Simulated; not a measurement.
# Cs2Au2Cl6, PBE: a self-consistent calculation at fixed positions

Program: an electronic-structure code (development build), plane waves with its own PAW datasets. The cell matches entry 1510091 of the Crystallography Open Database, at 1.298 times its volume per atom.

## Input

Lengths are in Å, energies in eV and positions fractional. Keys for the starting density, mixing and convergence are left out.

```yaml
crystal:
  lattice:
    - [0.0, 5.202923, 5.202923]
    - [5.202923, 0.0, 5.202923]
    - [5.202923, 5.202923, 0.0]
  atoms:
    - { symbol: Cs, position: [0.25, 0.25, 0.25] }
    - { symbol: Cs, position: [0.75, 0.75, 0.75] }
    - { symbol: Au, position: [0.0, 0.0, 0.0] }
    - { symbol: Au, position: [0.5, 0.5, 0.5] }
    - { symbol: Cl, position: [0.76, 0.24, 0.24] }
    - { symbol: Cl, position: [0.24, 0.76, 0.76] }
    - { symbol: Cl, position: [0.24, 0.76, 0.24] }
    - { symbol: Cl, position: [0.76, 0.24, 0.76] }
    - { symbol: Cl, position: [0.24, 0.24, 0.76] }
    - { symbol: Cl, position: [0.76, 0.76, 0.24] }
kpoints:
  mp_grid: { grid: [3, 3, 3], shift: [0.0, 0.0, 0.0] }
magnetization:
  spin_polarized: false
scf:
  occupations: { method: cold, width: 0.1009 }
  lower_state_search: "off"
hamiltonian:
  pseudopotentials: { kind: paw }
  xc: pbe
basis:
  ecutwfc: 420
```

## Result

- Free energy: -44126.7691 eV per cell, -4412.6769 eV per atom (its zero depends on the PAW datasets)
- Energy extrapolated to zero smearing: -44126.7581 eV per cell
- Valence electrons: 98
- k-points at the start of the run: 4
- Spin: not polarised

Electrons near each atom are the smooth valence density's integral over a sphere (radii in Å: Cs 1.40, Au 1.40, Cl 1.28). The spheres may overlap, only waves up to 11 Å⁻¹ are summed, and the values aren't ionic charges.

| Atom | Electrons |
|---|---|
| Cs 1 | 6.68 |
| Cs 2 | 6.68 |
| Au 3 | 17.77 |
| Au 4 | 17.56 |
| Cl 5 | 6.19 |
| Cl 6 | 6.19 |
| Cl 7 | 6.19 |
| Cl 8 | 6.19 |
| Cl 9 | 6.19 |
| Cl 10 | 6.19 |

Long-wave Fourier components of the smooth valence density, as the integral over the cell of the density times exp(-iG·r), in electrons:

| h k l | d, Å | Re | Im |
|---|---|---|---|
| 0 0 1 | 6.008 | 2.18 | 0.00 |
| 0 1 0 | 6.008 | 2.18 | 0.00 |
| 1 0 0 | 6.008 | 2.18 | 0.00 |
| 1 1 1 | 6.008 | 2.18 | 0.00 |
| 0 1 1 | 5.203 | 31.0 | 0.00 |
| 1 0 1 | 5.203 | 31.0 | 0.00 |
| 1 1 0 | 5.203 | 31.0 | 0.00 |
| 0 1 -1 | 3.679 | 26.6 | 0.00 |
| 1 0 -1 | 3.679 | 26.6 | 0.00 |
| 1 1 2 | 3.679 | 26.6 | 0.00 |
| 1 2 1 | 3.679 | 26.6 | 0.00 |
| 1 -1 0 | 3.679 | 26.6 | 0.00 |
| 2 1 1 | 3.679 | 26.6 | 0.00 |
| 0 1 2 | 3.138 | -0.54 | 0.00 |

This state isn't known to be the ground state.
